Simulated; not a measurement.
# C6Sc2Al6, PBE: a self-consistent calculation at fixed positions

Program: an electronic-structure code (development build), plane waves with its own PAW datasets. The cell matches entry 1541065 of the Crystallography Open Database, at 0.979 times its volume per atom.

## Input

Lengths are in Å, energies in eV and positions fractional. Keys for the starting density, mixing and convergence are left out.

```yaml
crystal:
  lattice:
    - [3.331627, 0.0, 0.0]
    - [-1.665814, 2.885278, 0.0]
    - [0.0, 0.0, 16.659129]
  atoms:
    - { symbol: C, position: [0.3333, 0.6667, 0.25] }
    - { symbol: C, position: [0.6666, 0.3333, 0.75] }
    - { symbol: C, position: [0.3333, 0.6667, 0.5876] }
    - { symbol: C, position: [0.6666, 0.3333, 0.0876] }
    - { symbol: C, position: [0.3333, 0.6667, 0.9124] }
    - { symbol: C, position: [0.6667, 0.3334, 0.4124] }
    - { symbol: Sc, position: [0.0, 0.0, 0.0] }
    - { symbol: Sc, position: [0.0, 0.0, 0.5] }
    - { symbol: Al, position: [0.3333, 0.6667, 0.1293] }
    - { symbol: Al, position: [0.6666, 0.3333, 0.6293] }
    - { symbol: Al, position: [0.3333, 0.6667, 0.3707] }
    - { symbol: Al, position: [0.6667, 0.3334, 0.8707] }
    - { symbol: Al, position: [0.3333, 0.6667, 0.75] }
    - { symbol: Al, position: [0.6666, 0.3333, 0.25] }
kpoints:
  mp_grid: { grid: [6, 6, 1], shift: [0.0, 0.0, 0.5] }
magnetization:
  spin_polarized: false
scf:
  occupations: { method: fermi_dirac }
  lower_state_search: "off"
hamiltonian:
  pseudopotentials: { kind: paw }
  xc: pbe
basis:
  ecutwfc: 420
```

## Result

- Free energy: -9007.0788 eV per cell, -643.3628 eV per atom (its zero depends on the PAW datasets)
- Energy extrapolated to zero smearing: -9007.0721 eV per cell
- Valence electrons: 64
- k-points at the start of the run: 20
- Spin: not polarised

Electrons near each atom are the smooth valence density's integral over a sphere (radii in Å: C 1.06, Sc 1.40, Al 1.40). The spheres may overlap, only waves up to 11 Å⁻¹ are summed, and the values aren't ionic charges.

| Atom | Electrons |
|---|---|
| C 1 | 4.21 |
| C 2 | 4.21 |
| C 3 | 3.90 |
| C 4 | 3.90 |
| C 5 | 3.90 |
| C 6 | 3.90 |
| Sc 7 | 9.80 |
| Sc 8 | 9.80 |
| Al 9 | 2.95 |
| Al 10 | 2.95 |
| Al 11 | 2.95 |
| Al 12 | 2.95 |
| Al 13 | 3.07 |
| Al 14 | 3.07 |

Long-wave Fourier components of the smooth valence density, as its integral over the cell times exp(-iG·r), in electrons:

| h k l | d, Å | Re | Im |
|---|---|---|---|
| 0 0 2 | 8.330 | 14.0 | 0.00 |
| 0 0 4 | 4.165 | 12.4 | 0.00 |
| 0 1 0 | 2.885 | 3.63 | 0.00 |
| 1 -1 0 | 2.885 | 3.63 | 0.00 |
| 1 0 0 | 2.885 | 3.63 | 0.00 |
| 0 1 1 | 2.843 | 0.27 | 0.00 |
| 0 1 -1 | 2.843 | -0.27 | 0.00 |
| 1 -1 1 | 2.843 | 0.27 | 0.00 |
| 1 -1 -1 | 2.843 | -0.27 | 0.00 |
| 1 0 1 | 2.843 | -0.27 | 0.00 |
| 1 0 -1 | 2.843 | 0.27 | 0.00 |
| 0 0 6 | 2.776 | -2.59 | 0.00 |
| 0 1 2 | 2.726 | 12.3 | 0.00 |
| 0 1 -2 | 2.726 | 12.3 | 0.00 |

This state isn't known to be the ground state.
